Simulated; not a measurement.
# S2NdRb, a composed functional: a self-consistent calculation at fixed positions

Program: an electronic-structure code (development build), plane waves with its own PAW datasets. The cell is a known structure type with other elements put in, at an estimated volume. It was generated, and needn't be a real material.

## Input

Lengths are in Å, energies in eV and positions fractional. Keys for the starting density, mixing and convergence are left out.

```yaml
crystal:
  lattice:
    - [4.367596, 0.0, 0.0]
    - [-2.183798, 3.782454, 0.0]
    - [-2.183798, 1.260818, 8.031324]
  atoms:
    - { symbol: S, position: [0.26468, 0.73532, 0.79404] }
    - { symbol: S, position: [0.73532, 0.26468, 0.20596] }
    - { symbol: Nd, position: [0.0, 0.0, 0.0] }
    - { symbol: Rb, position: [0.5, 0.5, 0.5] }
kpoints:
  mp_grid: { grid: [5, 5, 3], shift: [0.0, 0.0, 0.5] }
magnetization:
  spin_polarized: false
scf:
  occupations: { method: methfessel_paxton, width: 0.0185 }
hamiltonian:
  pseudopotentials: { kind: paw }
  xc: { exchange: r2scan, correlation: pbesol }
basis:
  ecutwfc: 500
```

## Result

- Free energy: -12462.8236 eV per cell, -3115.7059 eV per atom (its zero depends on the PAW datasets)
- Energy extrapolated to zero smearing: -12462.8232 eV per cell
- Valence electrons: 35
- k-points at the start of the run: 24
- Spin: not polarised

Electrons near each atom are the smooth valence density's integral over a sphere (radii in Å: S 1.32, Nd 1.40, Rb 1.40). The spheres may overlap, only waves up to 11 Å⁻¹ are summed, and the values aren't ionic charges.

| Atom | Electrons |
|---|---|
| S 1 | 5.30 |
| S 2 | 5.30 |
| Nd 3 | 11.30 |
| Rb 4 | 7.47 |

Long-wave Fourier components of the smooth valence density, as its integral over the cell times exp(-iG·r), in electrons:

| h k l | d, Å | Re | Im |
|---|---|---|---|
| 0 0 1 | 8.031 | 7.40 | 0.00 |
| 0 0 2 | 4.016 | 7.46 | 0.00 |
| 0 1 0 | 3.737 | 2.14 | 0.00 |
| 1 0 0 | 3.737 | 2.14 | 0.00 |
| 1 -1 -1 | 3.737 | 2.14 | 0.00 |
| 0 1 1 | 3.609 | 6.07 | 0.00 |
| 1 0 -1 | 3.609 | 6.07 | 0.00 |
| 1 -1 0 | 3.609 | 6.07 | 0.00 |
| 0 1 -1 | 3.203 | 17.2 | 0.00 |
| 1 0 1 | 3.203 | 17.2 | 0.00 |
| 1 -1 -2 | 3.203 | 17.2 | 0.00 |
| 0 1 2 | 2.975 | -0.04 | 0.00 |
| 1 0 -2 | 2.975 | -0.04 | 0.00 |
| 1 -1 1 | 2.975 | -0.03 | 0.00 |

This state isn't known to be the ground state.
